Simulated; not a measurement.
# Ca8N4H4Y2Cl2Mo2O8, PBEsol: a self-consistent calculation at fixed positions

Program: an electronic-structure code (development build), plane waves with its own PAW datasets. The cell is a stack of two films. It was generated, and needn't be a real material.

## Input

Lengths are in Å, energies in eV and positions fractional. Keys for the starting density, mixing and convergence are left out.

```yaml
crystal:
  lattice:
    - [6.576072, 0.001877, -0.045117]
    - [2.779222, 5.966341, 0.033318]
    - [-0.086794, 0.111728, 12.664687]
  atoms:
    - { symbol: Ca, position: [0.077281, 0.615644, 0.304469] }
    - { symbol: Ca, position: [0.443261, 0.442144, 0.066451] }
    - { symbol: Ca, position: [0.619481, 0.62244, 0.308249] }
    - { symbol: Ca, position: [0.595229, 0.139879, 0.290674] }
    - { symbol: Ca, position: [0.076819, 0.177752, 0.299082] }
    - { symbol: Ca, position: [0.438686, 0.987864, 0.067322] }
    - { symbol: Ca, position: [0.93754, 0.469489, 0.07792] }
    - { symbol: Ca, position: [0.896921, 0.984107, 0.066509] }
    - { symbol: "N", position: [0.762703, 0.303019, 0.185951] }
    - { symbol: "N", position: [0.769098, 0.808364, 0.184897] }
    - { symbol: "N", position: [0.264172, 0.309222, 0.175659] }
    - { symbol: "N", position: [0.923472, 0.479559, 0.435738] }
    - { symbol: H, position: [0.43491, 0.964766, 0.432205] }
    - { symbol: H, position: [0.431298, 0.469248, 0.436447] }
    - { symbol: H, position: [0.921419, 0.969167, 0.437766] }
    - { symbol: H, position: [0.256157, 0.810038, 0.183065] }
    - { symbol: "Y", position: [0.347093, 0.775257, 0.624909] }
    - { symbol: "Y", position: [0.95197, 0.362501, 0.720599] }
    - { symbol: Cl, position: [0.21194, 0.627393, 0.779771] }
    - { symbol: Cl, position: [0.090733, 0.507768, 0.56706] }
    - { symbol: Mo, position: [0.552678, 0.993298, 0.795159] }
    - { symbol: Mo, position: [0.734483, 0.155116, 0.552918] }
    - { symbol: O, position: [0.550911, 0.9672, 0.9211] }
    - { symbol: O, position: [0.952116, 0.361364, 0.890443] }
    - { symbol: O, position: [0.567732, 0.978637, 0.582142] }
    - { symbol: O, position: [0.714392, 0.157296, 0.769521] }
    - { symbol: O, position: [0.629598, 0.430263, 0.603776] }
    - { symbol: O, position: [0.290109, 0.097245, 0.740453] }
    - { symbol: O, position: [0.666892, 0.708782, 0.745557] }
    - { symbol: O, position: [0.011571, 0.035414, 0.602293] }
kpoints:
  mp_grid: { grid: [3, 3, 2], shift: [0.0, 0.0, 0.5] }
magnetization:
  spin_polarized: false
scf:
  occupations: { method: fermi_dirac }
  lower_state_search: "off"
hamiltonian:
  pseudopotentials: { kind: paw }
  xc: pbesol
basis:
  ecutwfc: 420
```

## Result

- Free energy: -39934.3717 eV per cell, -1331.1457 eV per atom (its zero depends on the PAW datasets)
- Energy extrapolated to zero smearing: -39934.2034 eV per cell
- Valence electrons: 216
- k-points at the start of the run: 9
- Spin: not polarised

Electrons near each atom are the smooth valence density's integral over a sphere (radii in Å: Ca 1.40, N 1.02, H 0.66, Y 1.40, Cl 1.28, Mo 1.40, O 0.95). The spheres may overlap, only waves up to 11 Å⁻¹ are summed, and the values aren't ionic charges.

| Atom | Electrons |
|---|---|
| Ca 1 | 8.65 |
| Ca 2 | 8.66 |
| Ca 3 | 8.58 |
| Ca 4 | 8.69 |
| Ca 5 | 8.64 |
| Ca 6 | 8.87 |
| Ca 7 | 8.74 |
| Ca 8 | 8.62 |
| N 9 | 4.78 |
| N 10 | 4.75 |
| N 11 | 4.80 |
| N 12 | 4.56 |
| H 13 | 0.56 |
| H 14 | 0.57 |
| H 15 | 0.61 |
| H 16 | 0.60 |
| Y 17 | 8.91 |
| Y 18 | 9.05 |
| Cl 19 | 6.23 |
| Cl 20 | 6.24 |
| Mo 21 | 15.00 |
| Mo 22 | 13.53 |
| O 23 | 6.03 |
| O 24 | 5.50 |
| O 25 | 5.57 |
| O 26 | 5.63 |
| O 27 | 5.77 |
| O 28 | 5.88 |
| O 29 | 5.72 |
| O 30 | 5.81 |

Long-wave Fourier components of the smooth valence density, as its integral over the cell times exp(-iG·r), in electrons:

| h k l | d, Å | Re | Im |
|---|---|---|---|
| 0 0 1 | 12.662 | -5.82 | 8.55 |
| 0 0 2 | 6.331 | -27.8 | -32.1 |
| 0 1 0 | 5.965 | 10.2 | -21.0 |
| 1 0 0 | 5.959 | -6.70 | 26.8 |
| 1 1 0 | 5.548 | -19.7 | -3.06 |
| 1 0 -1 | 5.434 | -5.69 | 7.77 |
| 0 1 1 | 5.433 | 1.77 | 16.9 |
| 0 1 -1 | 5.360 | 5.72 | -16.7 |
| 1 0 1 | 5.351 | -6.46 | -15.7 |
| 1 1 -1 | 5.086 | -27.5 | 3.64 |
| 1 1 1 | 5.078 | -8.84 | 1.03 |
| 1 0 -2 | 4.383 | 2.02 | 0.85 |
| 0 1 2 | 4.380 | -3.73 | -3.82 |
| 0 1 -2 | 4.304 | 4.78 | 2.13 |

This state isn't known to be the ground state.
